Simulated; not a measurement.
# Pt4MgIn, a composed functional: a self-consistent calculation at fixed positions

Program: an electronic-structure code (development build), plane waves with its own PAW datasets. The cell is a known structure type with other elements put in, then strained and with its atoms displaced. It was generated, and needn't be a real material.

## Input

Lengths are in Å, energies in eV and positions fractional. Keys for the starting density, mixing and convergence are left out.

```yaml
crystal:
  lattice:
    - [0.060897, 3.483046, 3.415781]
    - [3.736787, -0.071638, 3.548316]
    - [3.687535, 3.56633, -0.022387]
  atoms:
    - { symbol: Pt, position: [0.596954, 0.625784, 0.58289] }
    - { symbol: Pt, position: [0.100613, 0.624381, 0.668216] }
    - { symbol: Pt, position: [0.600397, 0.612464, 0.101846] }
    - { symbol: Pt, position: [0.634777, 0.150684, 0.563104] }
    - { symbol: Mg, position: [0.037286, 0.017258, 0.03356] }
    - { symbol: In, position: [0.243403, 0.219417, 0.223177] }
kpoints:
  mp_grid: { grid: [5, 4, 4], shift: [0.0, 0.0, 0.0] }
magnetization:
  spin_polarized: false
scf:
  occupations: { method: fermi_dirac, width: 0.0479 }
  lower_state_search: "off"
hamiltonian:
  pseudopotentials: { kind: paw }
  xc: { exchange: rpbe, correlation: pbe }
basis:
  ecutwfc: 420
```

## Result

- Free energy: -57677.5878 eV per cell, -9612.9313 eV per atom (its zero depends on the PAW datasets)
- Energy extrapolated to zero smearing: -57677.5757 eV per cell
- Valence electrons: 95
- k-points at the start of the run: 42
- Spin: not polarised

Electrons near each atom are the smooth valence density's integral over a sphere (radii in Å: Pt 1.40, Mg 1.40, In 1.40). The spheres may overlap, only waves up to 11 Å⁻¹ are summed, and the values aren't ionic charges.

| Atom | Electrons |
|---|---|
| Pt 1 | 17.69 |
| Pt 2 | 17.78 |
| Pt 3 | 17.68 |
| Pt 4 | 17.61 |
| Mg 5 | 9.27 |
| In 6 | 11.68 |

Long-wave Fourier components of the smooth valence density, as its integral over the cell times exp(-iG·r), in electrons:

| h k l | d, Å | Re | Im |
|---|---|---|---|
| 0 1 0 | 4.229 | -12.0 | 7.00 |
| 0 0 1 | 4.152 | -10.8 | 4.75 |
| 1 1 1 | 4.112 | -16.1 | -14.9 |
| 1 0 0 | 4.020 | -11.8 | 6.59 |
| 0 1 1 | 3.680 | -6.76 | -5.33 |
| 1 0 1 | 3.558 | 5.53 | -3.95 |
| 1 1 0 | 3.490 | 4.57 | -4.50 |
| 1 2 1 | 2.572 | 10.2 | -1.29 |
| 1 1 2 | 2.563 | 11.4 | -10.3 |
| 1 -1 0 | 2.553 | 12.7 | -1.68 |
| 0 1 -1 | 2.548 | 13.5 | 6.33 |
| 1 0 -1 | 2.494 | 12.4 | -9.38 |
| 2 1 1 | 2.438 | 10.2 | -2.02 |
| 0 2 1 | 2.228 | 14.5 | 11.5 |

This state isn't known to be the ground state.
